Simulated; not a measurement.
# Au2I6Cs2, r2SCAN: a self-consistent calculation at fixed positions

Program: an electronic-structure code (development build), plane waves with its own PAW datasets. The cell is a known structure type with other elements put in, at an estimated volume, with no exact symmetry. It was generated, and needn't be a real material.

## Input

Lengths are in Å, energies in eV and positions fractional. Keys for the starting density, mixing and convergence are left out.

```yaml
crystal:
  lattice:
    - [-0.01410856, 8.13597504, -0.01020628]
    - [8.10114508, -0.01410856, 0.05505252]
    - [4.0033388, 4.0683812, -5.90595775]
  atoms:
    - { symbol: Au, position: [0.96865, 0.028484, 0.026096] }
    - { symbol: Au, position: [0.558588, 0.544078, 0.928236] }
    - { symbol: I, position: [0.223027, 0.220842, 0.011579] }
    - { symbol: I, position: [0.237637, 0.757986, 0.000663] }
    - { symbol: I, position: [0.738809, 0.754829, 0.081794] }
    - { symbol: I, position: [0.746697, 0.203175, 0.037681] }
    - { symbol: I, position: [0.715507, 0.703002, 0.574747] }
    - { symbol: I, position: [0.247498, 0.253852, 0.468666] }
    - { symbol: Cs, position: [0.755921, 0.204077, 0.531092] }
    - { symbol: Cs, position: [0.222214, 0.791433, 0.490323] }
kpoints:
  mp_grid: { grid: [3, 3, 3], shift: [0.5, 0.0, 0.5] }
magnetization:
  spin_polarized: false
scf:
  occupations: { method: cold, width: 0.232 }
  lower_state_search: "off"
hamiltonian:
  pseudopotentials: { kind: paw }
  xc: r2scan
basis:
  ecutwfc: 500
```

## Result

- Free energy: -82870.7543 eV per cell, -8287.0754 eV per atom (its zero depends on the PAW datasets)
- Energy extrapolated to zero smearing: -82870.7543 eV per cell
- Valence electrons: 158
- k-points at the start of the run: 14
- Spin: not polarised

Electrons near each atom are the smooth valence density's integral over a sphere (radii in Å: Au 1.40, I 1.40, Cs 1.40). The spheres may overlap, only waves up to 11 Å⁻¹ are summed, and the values aren't ionic charges.

| Atom | Electrons |
|---|---|
| Au 1 | 18.16 |
| Au 2 | 18.21 |
| I 3 | 15.17 |
| I 4 | 15.06 |
| I 5 | 15.13 |
| I 6 | 15.33 |
| I 7 | 15.67 |
| I 8 | 15.09 |
| Cs 9 | 6.67 |
| Cs 10 | 6.68 |

Long-wave Fourier components of the smooth valence density, as the integral over the cell of the density times exp(-iG·r), in electrons:

| h k l | d, Å | Re | Im |
|---|---|---|---|
| 0 1 0 | 6.731 | 7.68 | 1.91 |
| 1 0 1 | 6.716 | 2.11 | -2.42 |
| 1 0 0 | 6.701 | 1.58 | 9.23 |
| 0 1 1 | 6.647 | 3.15 | -10.5 |
| 0 0 1 | 5.928 | 47.0 | -2.58 |
| 1 -1 0 | 5.750 | 49.3 | 6.64 |
| 1 1 1 | 5.731 | 50.4 | 1.66 |
| 1 -1 1 | 4.151 | 13.5 | 10.2 |
| 1 1 0 | 4.136 | 11.7 | -14.5 |
| 1 -1 -1 | 4.104 | 7.34 | 5.00 |
| 1 1 2 | 4.104 | 19.6 | 5.50 |
| 2 0 1 | 4.068 | 12.8 | 4.03 |
| 0 2 1 | 4.050 | 13.3 | -5.38 |
| 0 1 -1 | 3.571 | 14.8 | 12.2 |

This state isn't known to be the ground state.
